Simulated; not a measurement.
# H12B4, r2SCAN: a self-consistent calculation at fixed positions

Program: an electronic-structure code (development build), plane waves with its own PAW datasets. The cell matches entry 1535674 of the Crystallography Open Database, at 1.036 times its volume per atom.

## Input

Lengths are in Å, energies in eV and positions fractional. Keys for the starting density, mixing and convergence are left out.

```yaml
crystal:
  lattice:
    - [4.45679467, 0.0, 0.0]
    - [0.0, 6.57818158, 0.0]
    - [-1.54932888, 0.0, 5.61025074]
  atoms:
    - { symbol: H, position: [0.212, 0.507, 0.806] }
    - { symbol: H, position: [0.288, 0.007, 0.694] }
    - { symbol: H, position: [0.788, 0.493, 0.194] }
    - { symbol: H, position: [0.712, 0.993, 0.306] }
    - { symbol: H, position: [0.12, 0.374, 0.479] }
    - { symbol: H, position: [0.38, 0.874, 0.021] }
    - { symbol: H, position: [0.88, 0.626, 0.521] }
    - { symbol: H, position: [0.62, 0.126, 0.979] }
    - { symbol: H, position: [0.797, 0.354, 0.669] }
    - { symbol: H, position: [0.703, 0.854, 0.831] }
    - { symbol: H, position: [0.203, 0.646, 0.331] }
    - { symbol: H, position: [0.297, 0.146, 0.169] }
    - { symbol: B, position: [0.00205, 0.45871, 0.64507] }
    - { symbol: B, position: [0.49795, 0.95871, 0.85493] }
    - { symbol: B, position: [0.99795, 0.54129, 0.35493] }
    - { symbol: B, position: [0.50205, 0.04129, 0.14507] }
kpoints:
  mp_grid: { grid: [4, 3, 3], shift: [0.5, 0.0, 0.0] }
magnetization:
  spin_polarized: false
scf:
  occupations: { method: fermi_dirac }
  lower_state_search: "off"
hamiltonian:
  pseudopotentials: { kind: paw }
  xc: r2scan
basis:
  ecutwfc: 500
```

## Result

- Free energy: -818.1944 eV per cell, -51.1372 eV per atom (its zero depends on the PAW datasets)
- Energy extrapolated to zero smearing: -818.1944 eV per cell
- Valence electrons: 24
- k-points at the start of the run: 12
- Spin: not polarised

Electrons near each atom are the smooth valence density's integral over a sphere (radii in Å: H 0.66, B 1.15). The spheres may overlap, only waves up to 11 Å⁻¹ are summed, and the values aren't ionic charges.

| Atom | Electrons |
|---|---|
| H 1 | 0.81 |
| H 2 | 0.81 |
| H 3 | 0.81 |
| H 4 | 0.81 |
| H 5 | 0.77 |
| H 6 | 0.77 |
| H 7 | 0.77 |
| H 8 | 0.77 |
| H 9 | 0.80 |
| H 10 | 0.80 |
| H 11 | 0.80 |
| H 12 | 0.80 |
| B 13 | 3.50 |
| B 14 | 3.50 |
| B 15 | 3.50 |
| B 16 | 3.50 |

Long-wave Fourier components of the smooth valence density, as its integral over the cell times exp(-iG·r), in electrons:

| h k l | d, Å | Re | Im |
|---|---|---|---|
| 0 1 1 | 4.269 | 6.75 | 0.00 |
| 0 1 -1 | 4.269 | 6.75 | 0.00 |
| 1 0 -1 | 3.957 | -7.03 | 0.00 |
| 1 1 0 | 3.597 | -9.48 | 0.00 |
| 1 -1 0 | 3.597 | -9.48 | 0.00 |
| 1 1 -1 | 3.391 | -1.70 | 0.00 |
| 1 -1 -1 | 3.391 | 1.70 | 0.00 |
| 0 2 0 | 3.289 | 7.84 | 0.00 |
| 1 0 1 | 3.042 | -5.19 | 0.00 |
| 0 2 1 | 2.837 | -3.86 | 0.00 |
| 0 2 -1 | 2.837 | 3.86 | 0.00 |
| 0 0 2 | 2.805 | -2.40 | 0.00 |
| 1 1 1 | 2.761 | 1.41 | 0.00 |
| 1 -1 1 | 2.761 | -1.41 | 0.00 |

This state isn't known to be the ground state.
